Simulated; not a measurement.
# Nd2Co10, PBE: a self-consistent calculation at fixed positions

Program: an electronic-structure code (development build), plane waves with its own PAW datasets. The cell is a slab in vacuum. It was generated, and needn't be a real material.

## Input

Lengths are in Å, energies in eV and positions fractional. Keys for the starting density, mixing and convergence are left out.

```yaml
crystal:
  lattice:
    - [5.11511, 0.0, 0.0]
    - [-0.074581, -4.054738, 0.0]
    - [0.0, 0.0, 21.396926]
  atoms:
    - { symbol: Nd, position: [0.087648, 0.005862, 0.033022] }
    - { symbol: Nd, position: [0.597947, 0.007462, 0.245043] }
    - { symbol: Co, position: [0.850138, 0.490571, 0.137846] }
    - { symbol: Co, position: [0.322547, 0.504429, 0.3476] }
    - { symbol: Co, position: [0.593035, 0.498573, 0.035048] }
    - { symbol: Co, position: [0.093475, 0.522117, 0.242937] }
    - { symbol: Co, position: [0.328184, 0.511294, 0.142269] }
    - { symbol: Co, position: [0.841905, 0.497758, 0.346774] }
    - { symbol: Co, position: [0.589016, 0.980865, 0.103642] }
    - { symbol: Co, position: [0.05851, 0.020549, 0.316923] }
    - { symbol: Co, position: [0.082011, 0.014153, 0.171218] }
    - { symbol: Co, position: [0.58008, 0.994055, 0.378803] }
kpoints:
  mp_grid: { grid: [4, 5, 1], shift: [0.5, 0.0, 0.0] }
magnetization:
  spin_polarized: false
scf:
  occupations: { method: fermi_dirac }
  lower_state_search: "off"
hamiltonian:
  pseudopotentials: { kind: paw }
  xc: pbe
basis:
  ecutwfc: 420
```

## Result

- Free energy: -65913.5153 eV per cell, -5492.7929 eV per atom (its zero depends on the PAW datasets)
- Energy extrapolated to zero smearing: -65912.5112 eV per cell
- Valence electrons: 198
- k-points at the start of the run: 10
- Spin: not polarised

Electrons near each atom are the smooth valence density's integral over a sphere (radii in Å: Nd 1.40, Co 1.39). The spheres may overlap, only waves up to 11 Å⁻¹ are summed, and the values aren't ionic charges.

| Atom | Electrons |
|---|---|
| Nd 1 | 11.49 |
| Nd 2 | 11.53 |
| Co 3 | 16.70 |
| Co 4 | 16.53 |
| Co 5 | 16.34 |
| Co 6 | 16.66 |
| Co 7 | 16.68 |
| Co 8 | 16.60 |
| Co 9 | 16.61 |
| Co 10 | 16.62 |
| Co 11 | 16.69 |
| Co 12 | 16.32 |

Long-wave Fourier components of the smooth valence density, as its integral over the cell times exp(-iG·r), in electrons:

| h k l | d, Å | Re | Im |
|---|---|---|---|
| 0 0 1 | 21.397 | 35.5 | -143 |
| 0 0 2 | 10.698 | -35.1 | -17.0 |
| 0 0 3 | 7.132 | 25.7 | -33.5 |
| 0 0 4 | 5.349 | -45.5 | -31.8 |
| 1 0 0 | 5.114 | 4.87 | 1.02 |
| 1 0 1 | 4.974 | -8.52 | -10.6 |
| 1 0 -1 | 4.974 | 1.79 | 16.1 |
| 1 0 2 | 4.614 | -29.4 | 16.0 |
| 1 0 -2 | 4.614 | -27.9 | 16.7 |
| 0 0 5 | 4.279 | -2.36 | 41.3 |
| 1 0 3 | 4.156 | 11.8 | 39.0 |
| 1 0 -3 | 4.156 | -26.5 | -23.9 |
| 0 1 0 | 4.055 | -10.9 | 0.61 |
| 0 1 1 | 3.984 | -5.13 | 8.69 |

This state isn't known to be the ground state.
